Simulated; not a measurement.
# O6Cr2, PBE: a self-consistent calculation at fixed positions

Program: an electronic-structure code (development build), plane waves with its own PAW datasets. The cell is strained, with displaced atoms. It was generated, and needn't be a real material.

## Input

Lengths are in Å, energies in eV and positions fractional. Keys for the starting density, mixing and convergence are left out.

```yaml
crystal:
  lattice:
    - [2.47799704, 4.30292697, -0.09980128]
    - [2.37942353, -4.24775944, 0.09414485]
    - [0.00678323, 0.13016625, -5.80511066]
  atoms:
    - { symbol: O, position: [0.13542979, 0.44556308, 0.75878966] }
    - { symbol: O, position: [0.4715178, 0.1525401, 0.25050716] }
    - { symbol: Cr, position: [0.90621575, 0.10984967, 0.75512983] }
    - { symbol: Cr, position: [0.11143523, 0.90228792, 0.2447888] }
    - { symbol: O, position: [0.8895923, 0.88123895, 0.99883057] }
    - { symbol: O, position: [0.87667072, 0.86990439, 0.5022263] }
    - { symbol: O, position: [0.64264116, 0.20018873, 0.73548671] }
    - { symbol: O, position: [0.20207303, 0.66761026, 0.23490747] }
kpoints:
  mp_grid: { grid: [4, 4, 3], shift: [0.0, 0.5, 0.0] }
magnetization:
  spin_polarized: false
scf:
  occupations: { method: fermi_dirac }
  lower_state_search: "off"
hamiltonian:
  pseudopotentials: { kind: paw }
  xc: pbe
basis:
  ecutwfc: 420
```

## Result

- Free energy: -10154.9528 eV per cell, -1269.3691 eV per atom (its zero depends on the PAW datasets)
- Energy extrapolated to zero smearing: -10154.9527 eV per cell
- Valence electrons: 64
- k-points at the start of the run: 24
- Spin: not polarised

Electrons near each atom are the smooth valence density's integral over a sphere (radii in Å: O 0.95, Cr 1.40). The spheres may overlap, only waves up to 11 Å⁻¹ are summed, and the values aren't ionic charges.

| Atom | Electrons |
|---|---|
| O 1 | 5.95 |
| O 2 | 5.69 |
| Cr 3 | 17.03 |
| Cr 4 | 17.16 |
| O 5 | 5.68 |
| O 6 | 5.67 |
| O 7 | 5.65 |
| O 8 | 5.99 |

Long-wave Fourier components of the smooth valence density, as its integral over the cell times exp(-iG·r), in electrons:

| h k l | d, Å | Re | Im |
|---|---|---|---|
| 0 0 1 | 5.801 | 1.08 | 0.13 |
| 1 -1 0 | 4.271 | 2.37 | -1.28 |
| 1 0 0 | 4.264 | 21.6 | 0.41 |
| 0 1 0 | 4.181 | 21.7 | 0.26 |
| 1 -1 1 | 3.516 | -25.3 | 1.28 |
| 1 0 1 | 3.475 | -16.2 | 2.95 |
| 0 1 -1 | 3.426 | -18.1 | 4.26 |
| 1 0 -1 | 3.397 | 18.7 | -5.48 |
| 1 -1 -1 | 3.368 | 24.9 | -0.38 |
| 0 1 1 | 3.359 | 18.2 | -3.31 |
| 0 0 2 | 2.900 | -26.3 | -1.17 |
| 2 -1 0 | 2.481 | 5.58 | 14.1 |
| 1 -1 2 | 2.451 | 12.0 | 1.32 |
| 1 -2 0 | 2.432 | 3.71 | -13.5 |

This state isn't known to be the ground state.
